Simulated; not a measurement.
# Lu4Rh4Co4, r2SCAN: a self-consistent calculation at fixed positions

Program: an electronic-structure code (development build), plane waves with its own PAW datasets. The cell is a known structure type with other elements put in, at an estimated volume. It was generated, and needn't be a real material.

## Input

Lengths are in Å, energies in eV and positions fractional. Keys for the starting density, mixing and convergence are left out.

```yaml
crystal:
  lattice:
    - [6.737803, 0.0, 0.0]
    - [0.0, 4.111844, 0.0]
    - [0.0, 0.0, 7.865919]
  atoms:
    - { symbol: Lu, position: [0.03427, 0.25, 0.67825] }
    - { symbol: Lu, position: [0.46573, 0.75, 0.17825] }
    - { symbol: Lu, position: [0.53427, 0.25, 0.82175] }
    - { symbol: Lu, position: [0.96573, 0.75, 0.32175] }
    - { symbol: Rh, position: [0.2647, 0.25, 0.37582] }
    - { symbol: Rh, position: [0.2353, 0.75, 0.87582] }
    - { symbol: Rh, position: [0.7647, 0.25, 0.12418] }
    - { symbol: Rh, position: [0.7353, 0.75, 0.62418] }
    - { symbol: Co, position: [0.13678, 0.25, 0.05922] }
    - { symbol: Co, position: [0.36322, 0.75, 0.55922] }
    - { symbol: Co, position: [0.63678, 0.25, 0.44078] }
    - { symbol: Co, position: [0.86322, 0.75, 0.94078] }
kpoints:
  mp_grid: { grid: [3, 5, 3], shift: [0.0, 0.0, 0.5] }
magnetization:
  spin_polarized: false
scf:
  occupations: { method: fermi_dirac }
  lower_state_search: "off"
hamiltonian:
  pseudopotentials: { kind: paw }
  xc: r2scan
basis:
  ecutwfc: 500
```

## Result

- Free energy: -105164.0217 eV per cell, -8763.6685 eV per atom (its zero depends on the PAW datasets)
- Energy extrapolated to zero smearing: -105163.6720 eV per cell
- Valence electrons: 236
- k-points at the start of the run: 12
- Spin: not polarised

Electrons near each atom are the smooth valence density's integral over a sphere (radii in Å: Lu 1.40, Rh 1.40, Co 1.39). The spheres may overlap, only waves up to 11 Å⁻¹ are summed, and the values aren't ionic charges.

| Atom | Electrons |
|---|---|
| Lu 1 | 22.90 |
| Lu 2 | 22.90 |
| Lu 3 | 22.90 |
| Lu 4 | 22.90 |
| Rh 5 | 16.37 |
| Rh 6 | 16.37 |
| Rh 7 | 16.37 |
| Rh 8 | 16.37 |
| Co 9 | 16.52 |
| Co 10 | 16.52 |
| Co 11 | 16.52 |
| Co 12 | 16.52 |

Long-wave Fourier components of the smooth valence density, as its integral over the cell times exp(-iG·r), in electrons:

| h k l | d, Å | Re | Im |
|---|---|---|---|
| 1 0 1 | 5.117 | 4.18 | 0.00 |
| 1 0 -1 | 5.117 | 4.18 | 0.00 |
| 0 0 2 | 3.933 | -6.56 | 0.00 |
| 0 1 1 | 3.644 | 13.5 | 0.00 |
| 0 1 -1 | 3.644 | -13.5 | 0.00 |
| 1 0 2 | 3.397 | 7.25 | 0.00 |
| 1 0 -2 | 3.397 | -7.25 | 0.00 |
| 2 0 0 | 3.369 | 12.3 | 0.00 |
| 1 1 1 | 3.205 | 1.92 | 0.00 |
| 1 1 -1 | 3.205 | 1.92 | 0.00 |
| 1 -1 1 | 3.205 | -1.92 | 0.00 |
| 1 -1 -1 | 3.205 | -1.92 | 0.00 |
| 2 0 1 | 3.097 | 13.5 | 0.00 |
| 2 0 -1 | 3.097 | -13.5 | 0.00 |

This state isn't known to be the ground state.
